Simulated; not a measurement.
# NiSb, PBEsol: a self-consistent calculation at fixed positions

Program: an electronic-structure code (development build), plane waves with its own PAW datasets. The cell is a crystal's, with a point defect. It was generated, and needn't be a real material.

## Input

Lengths are in Å, energies in eV and positions fractional. Keys for the starting density, mixing and convergence are left out.

```yaml
crystal:
  lattice:
    - [-0.000163, 2.994519, 3.059041]
    - [3.167617, -0.078396, 3.137275]
    - [3.162604, 3.067739, -0.073383]
  atoms:
    - { symbol: Ni, position: [0.213144, 0.221915, 0.213536] }
    - { symbol: Sb, position: [0.118584, 0.91963, 0.981945] }
kpoints:
  mp_grid: { grid: [5, 5, 5], shift: [0.5, 0.5, 0.0] }
magnetization:
  spin_polarized: false
scf:
  occupations: { method: fermi_dirac }
  lower_state_search: "off"
hamiltonian:
  pseudopotentials: { kind: paw }
  xc: pbesol
basis:
  ecutwfc: 420
```

## Result

- Free energy: -12211.3020 eV per cell, -6105.6510 eV per atom (its zero depends on the PAW datasets)
- Energy extrapolated to zero smearing: -12211.2677 eV per cell
- Valence electrons: 33
- k-points at the start of the run: 63
- Spin: not polarised

Electrons near each atom are the smooth valence density's integral over a sphere (radii in Å: Ni 1.38, Sb 1.40). The spheres may overlap, only waves up to 11 Å⁻¹ are summed, and the values aren't ionic charges.

| Atom | Electrons |
|---|---|
| Ni 1 | 17.41 |
| Sb 2 | 13.04 |

Long-wave Fourier components of the smooth valence density, as its integral over the cell times exp(-iG·r), in electrons:

| h k l | d, Å | Re | Im |
|---|---|---|---|
| 0 1 0 | 3.668 | 11.5 | -9.60 |
| 0 0 1 | 3.661 | 13.5 | -13.2 |
| 1 0 0 | 3.546 | 10.7 | -21.0 |
| 1 1 1 | 3.545 | 1.13 | 10.4 |
| 0 1 1 | 3.165 | -5.26 | -0.21 |
| 1 1 0 | 3.132 | -3.83 | -7.68 |
| 1 0 1 | 3.068 | -5.02 | -11.4 |
| 0 1 -1 | 2.247 | 17.6 | 1.95 |
| 1 2 1 | 2.228 | 13.8 | 10.7 |
| 1 0 -1 | 2.225 | 15.8 | -5.07 |
| 1 -1 0 | 2.205 | 13.4 | -5.68 |
| 1 1 2 | 2.201 | 13.8 | 8.53 |
| 2 1 1 | 2.140 | 11.2 | 3.58 |
| 1 2 0 | 1.914 | -0.30 | 9.78 |

This state isn't known to be the ground state.
